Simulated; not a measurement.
# Th2Rh4, PBE: a self-consistent calculation at fixed positions

Program: an electronic-structure code (development build), plane waves with its own PAW datasets. The cell is a known structure type with other elements put in, then strained and with its atoms displaced. It was generated, and needn't be a real material.

## Input

Lengths are in Å, energies in eV and positions fractional. Keys for the starting density, mixing and convergence are left out.

```yaml
crystal:
  lattice:
    - [-0.113736, 3.852496, 3.875368]
    - [3.788213, -0.086099, 3.847731]
    - [3.753213, 3.789858, -0.051099]
  atoms:
    - { symbol: Th, position: [0.006127, 0.998305, 0.97332] }
    - { symbol: Th, position: [0.267738, 0.261864, 0.244843] }
    - { symbol: Rh, position: [0.630752, 0.617322, 0.622473] }
    - { symbol: Rh, position: [0.118385, 0.597158, 0.627379] }
    - { symbol: Rh, position: [0.640798, 0.606512, 0.13786] }
    - { symbol: Rh, position: [0.633365, 0.089552, 0.659644] }
kpoints:
  mp_grid: { grid: [4, 4, 4], shift: [0.0, 0.5, 0.0] }
magnetization:
  spin_polarized: false
scf:
  occupations: { method: fermi_dirac }
  lower_state_search: "off"
hamiltonian:
  pseudopotentials: { kind: paw }
  xc: pbe
basis:
  ecutwfc: 420
```

## Result

- Free energy: -52083.1946 eV per cell, -8680.5324 eV per atom (its zero depends on the PAW datasets)
- Energy extrapolated to zero smearing: -52083.1026 eV per cell
- Valence electrons: 92
- k-points at the start of the run: 32
- Spin: not polarised

Electrons near each atom are the smooth valence density's integral over a sphere (radii in Å: Th 1.40, Rh 1.40). The spheres may overlap, only waves up to 11 Å⁻¹ are summed, and the values aren't ionic charges.

| Atom | Electrons |
|---|---|
| Th 1 | 8.67 |
| Th 2 | 8.67 |
| Rh 3 | 16.37 |
| Rh 4 | 16.35 |
| Rh 5 | 16.35 |
| Rh 6 | 16.35 |

Long-wave Fourier components of the smooth valence density, as its integral over the cell times exp(-iG·r), in electrons:

| h k l | d, Å | Re | Im |
|---|---|---|---|
| 1 0 0 | 4.535 | -10.9 | 14.4 |
| 0 1 0 | 4.492 | -14.1 | 11.4 |
| 0 0 1 | 4.437 | -10.8 | 14.7 |
| 1 1 1 | 4.359 | -10.6 | -11.9 |
| 1 1 0 | 3.886 | -4.45 | 0.44 |
| 1 0 1 | 3.862 | -1.76 | 1.49 |
| 0 1 1 | 3.825 | 2.26 | 1.46 |
| 1 -1 0 | 2.772 | 6.46 | 0.84 |
| 1 0 -1 | 2.755 | 5.93 | -0.34 |
| 0 1 -1 | 2.749 | 7.03 | -4.85 |
| 2 1 1 | 2.730 | 6.04 | -5.40 |
| 1 2 1 | 2.698 | 5.23 | 1.43 |
| 1 1 2 | 2.666 | 5.12 | 0.77 |
| 2 1 0 | 2.356 | 14.1 | 13.7 |

This state isn't known to be the ground state.
